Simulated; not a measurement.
# TeCu2Na2O6, PBE +U: a self-consistent calculation at fixed positions

Program: an electronic-structure code (development build), plane waves with its own PAW datasets. The cell matches entry 4309206 of the Crystallography Open Database, at 1.013 times its volume per atom.

## Input

Lengths are in Å, energies in eV and positions fractional. Keys for the starting density, mixing and convergence are left out.

```yaml
crystal:
  lattice:
    - [2.86512055, 4.35605379, 0.0]
    - [2.86512055, -4.35605379, 0.0]
    - [2.40075802, 0.0, -5.45872776]
  atoms:
    - { symbol: Te, position: [0.0, 0.0, 0.0] }
    - { symbol: Cu, position: [0.66475, 0.33525, 0.0] }
    - { symbol: Cu, position: [0.33525, 0.66475, 0.0] }
    - { symbol: Na, position: [0.18392, 0.81608, 0.5] }
    - { symbol: Na, position: [0.81608, 0.18392, 0.5] }
    - { symbol: O, position: [0.3568, 0.0304, 0.7879] }
    - { symbol: O, position: [0.9696, 0.6432, 0.2121] }
    - { symbol: O, position: [0.6432, 0.9696, 0.2121] }
    - { symbol: O, position: [0.0304, 0.3568, 0.7879] }
    - { symbol: O, position: [0.7574, 0.7574, 0.836] }
    - { symbol: O, position: [0.2426, 0.2426, 0.164] }
kpoints:
  mp_grid: { grid: [4, 4, 4], shift: [0.5, 0.5, 0.0] }
magnetization:
  spin_polarized: true
scf:
  occupations: { method: cold, width: 0.0287 }
hamiltonian:
  pseudopotentials: { kind: paw }
  xc: pbe
  hubbard: { projectors: atomic, sites: [{ species: Cu, l: d, u_eff: 2.07 }] }
basis:
  ecutwfc: 420
```

## Result

- Free energy: -26604.1412 eV per cell, -2418.5583 eV per atom (its zero depends on the PAW datasets)
- Energy extrapolated to zero smearing: -26604.1412 eV per cell
- Valence electrons: 108
- k-points at the start of the run: 32 (the crystal's symmetry wasn't imposed)
- Spin: collinear
- Total spin moment of the cell: about 0.0 μB

Electrons near each atom are the smooth valence density's integral over a sphere (radii in Å: Te 1.40, Cu 1.40, Na 1.40, O 0.95). The spheres may overlap, only waves up to 11 Å⁻¹ are summed, and the values aren't ionic charges. The spin moments are the program's own, from other spheres that don't overlap.

| Atom | Electrons | Spin moment, μB |
|---|---|---|
| Te 1 | 15.22 | 0.00 |
| Cu 2 | 18.86 | 0.57 |
| Cu 3 | 18.86 | -0.57 |
| Na 4 | 8.43 | 0.00 |
| Na 5 | 8.43 | 0.00 |
| O 6 | 5.72 | -0.10 |
| O 7 | 5.72 | -0.10 |
| O 8 | 5.72 | 0.10 |
| O 9 | 5.72 | 0.10 |
| O 10 | 5.71 | 0.00 |
| O 11 | 5.71 | 0.00 |

Long-wave Fourier components of the smooth valence density, as its integral over the cell times exp(-iG·r), in electrons:

| h k l | d, Å | Re | Im |
|---|---|---|---|
| 0 0 1 | 5.459 | 42.4 | 0.00 |
| 0 1 0 | 4.494 | 5.47 | 0.00 |
| 1 0 0 | 4.494 | 5.47 | 0.00 |
| 1 -1 0 | 4.356 | -13.5 | 0.00 |
| 0 1 1 | 4.266 | -8.99 | 0.00 |
| 1 0 1 | 4.266 | -8.99 | 0.00 |
| 1 -1 1 | 3.405 | 7.71 | 0.00 |
| 1 -1 -1 | 3.405 | 7.71 | 0.00 |
| 0 1 -1 | 2.999 | -10.9 | 0.00 |
| 1 0 -1 | 2.999 | -10.9 | 0.00 |
| 1 1 1 | 2.855 | 26.6 | 0.00 |
| 0 1 2 | 2.800 | -7.12 | 0.00 |
| 1 0 2 | 2.800 | -7.12 | 0.00 |
| 0 0 2 | 2.729 | 30.0 | 0.00 |

This state isn't known to be the ground state.
